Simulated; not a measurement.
# Ru2LuGa2, r2SCAN: a self-consistent calculation at fixed positions

Program: an electronic-structure code (development build), plane waves with its own PAW datasets. The cell is a known structure type with other elements put in, at an estimated volume. It was generated, and needn't be a real material.

## Input

Lengths are in Å, energies in eV and positions fractional. Keys for the starting density, mixing and convergence are left out.

```yaml
crystal:
  lattice:
    - [0.0, 4.192822, 0.0]
    - [4.192822, 0.0, 0.0]
    - [2.096411, 2.096411, -4.871661]
  atoms:
    - { symbol: Ru, position: [0.75, 0.25, 0.5] }
    - { symbol: Ru, position: [0.25, 0.75, 0.5] }
    - { symbol: Lu, position: [0.0, 0.0, 0.0] }
    - { symbol: Ga, position: [0.375, 0.375, 0.25] }
    - { symbol: Ga, position: [0.625, 0.625, 0.75] }
kpoints:
  mp_grid: { grid: [5, 5, 4], shift: [0.5, 0.5, 0.0] }
magnetization:
  spin_polarized: false
scf:
  occupations: { method: gaussian, width: 0.0287 }
  lower_state_search: "off"
hamiltonian:
  pseudopotentials: { kind: paw }
  xc: r2scan
basis:
  ecutwfc: 500
```

## Result

- Free energy: -34107.5693 eV per cell, -6821.5139 eV per atom (its zero depends on the PAW datasets)
- Energy extrapolated to zero smearing: -34107.5690 eV per cell
- Valence electrons: 83
- k-points at the start of the run: 33
- Spin: not polarised

Electrons near each atom are the smooth valence density's integral over a sphere (radii in Å: Ru 1.40, Lu 1.40, Ga 1.40). The spheres may overlap, only waves up to 11 Å⁻¹ are summed, and the values aren't ionic charges.

| Atom | Electrons |
|---|---|
| Ru 1 | 15.39 |
| Ru 2 | 15.39 |
| Lu 3 | 22.75 |
| Ga 4 | 12.73 |
| Ga 5 | 12.73 |

Long-wave Fourier components of the smooth valence density, as its integral over the cell times exp(-iG·r), in electrons:

| h k l | d, Å | Re | Im |
|---|---|---|---|
| 0 0 1 | 4.872 | -5.21 | 0.00 |
| 0 1 0 | 3.851 | 4.88 | 0.00 |
| 0 1 1 | 3.851 | 4.88 | 0.00 |
| 1 0 0 | 3.851 | 4.88 | 0.00 |
| 1 0 1 | 3.851 | 4.88 | 0.00 |
| 1 1 1 | 2.965 | 16.0 | 0.00 |
| 1 -1 0 | 2.965 | 16.0 | 0.00 |
| 0 1 2 | 2.568 | 27.2 | 0.00 |
| 0 1 -1 | 2.568 | 27.2 | 0.00 |
| 1 0 2 | 2.568 | 27.2 | 0.00 |
| 1 0 -1 | 2.568 | 27.2 | 0.00 |
| 1 1 0 | 2.533 | 31.5 | 0.00 |
| 1 1 2 | 2.533 | 31.5 | 0.00 |
| 1 -1 1 | 2.533 | 31.5 | 0.00 |

This state isn't known to be the ground state.
